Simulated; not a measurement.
# SrZrO3, PBE: a self-consistent calculation at fixed positions

Program: an electronic-structure code (development build), plane waves with its own PAW datasets. The cell is disordered. It was generated, and needn't be a real material.

## Input

Lengths are in Å, energies in eV and positions fractional. Keys for the starting density, mixing and convergence are left out.

```yaml
crystal:
  lattice:
    - [4.078646, 0.301852, -0.22292]
    - [0.213425, 3.91264, -0.669534]
    - [0.127325, 0.194016, 4.436822]
  atoms:
    - { symbol: Sr, position: [0.755093, 0.466785, 0.003414] }
    - { symbol: Zr, position: [0.26137, 0.413574, 0.496824] }
    - { symbol: O, position: [0.921043, 0.957354, 0.642166] }
    - { symbol: O, position: [0.1632, 0.957141, 0.141629] }
    - { symbol: O, position: [0.503191, 0.894098, 0.690595] }
kpoints:
  mp_grid: { grid: [5, 5, 4], shift: [0.5, 0.0, 0.5] }
magnetization:
  spin_polarized: false
scf:
  occupations: { method: fermi_dirac }
  lower_state_search: "off"
hamiltonian:
  pseudopotentials: { kind: paw }
  xc: pbe
basis:
  ecutwfc: 420
```

## Result

- Free energy: -9427.4030 eV per cell, -1885.4806 eV per atom (its zero depends on the PAW datasets)
- Energy extrapolated to zero smearing: -9427.3415 eV per cell
- Valence electrons: 40
- k-points at the start of the run: 50
- Spin: not polarised

Electrons near each atom are the smooth valence density's integral over a sphere (radii in Å: Sr 1.40, Zr 1.40, O 0.95). The spheres may overlap, only waves up to 11 Å⁻¹ are summed, and the values aren't ionic charges.

| Atom | Electrons |
|---|---|
| Sr 1 | 8.26 |
| Zr 2 | 9.94 |
| O 3 | 5.47 |
| O 4 | 5.50 |
| O 5 | 5.52 |

Long-wave Fourier components of the smooth valence density, as the integral over the cell of the density times exp(-iG·r), in electrons:

| h k l | d, Å | Re | Im |
|---|---|---|---|
| 0 0 1 | 4.409 | -3.41 | 4.51 |
| 1 0 0 | 4.058 | 1.78 | -3.43 |
| 0 1 0 | 3.909 | 1.47 | 0.68 |
| 0 1 -1 | 3.120 | 1.99 | -2.25 |
| 1 1 0 | 3.024 | 1.13 | -2.18 |
| 1 0 -1 | 2.995 | 5.92 | 9.60 |
| 1 0 1 | 2.977 | -3.51 | 3.82 |
| 0 1 1 | 2.763 | -3.05 | 4.11 |
| 1 -1 0 | 2.645 | 3.91 | -0.15 |
| 1 1 -1 | 2.617 | 6.15 | -7.86 |
| 1 1 1 | 2.386 | 1.79 | -12.3 |
| 1 -1 1 | 2.351 | -9.22 | -10.9 |
| 0 0 2 | 2.204 | 2.86 | -8.74 |
| 1 -1 -1 | 2.193 | 1.66 | -8.42 |

This state isn't known to be the ground state.
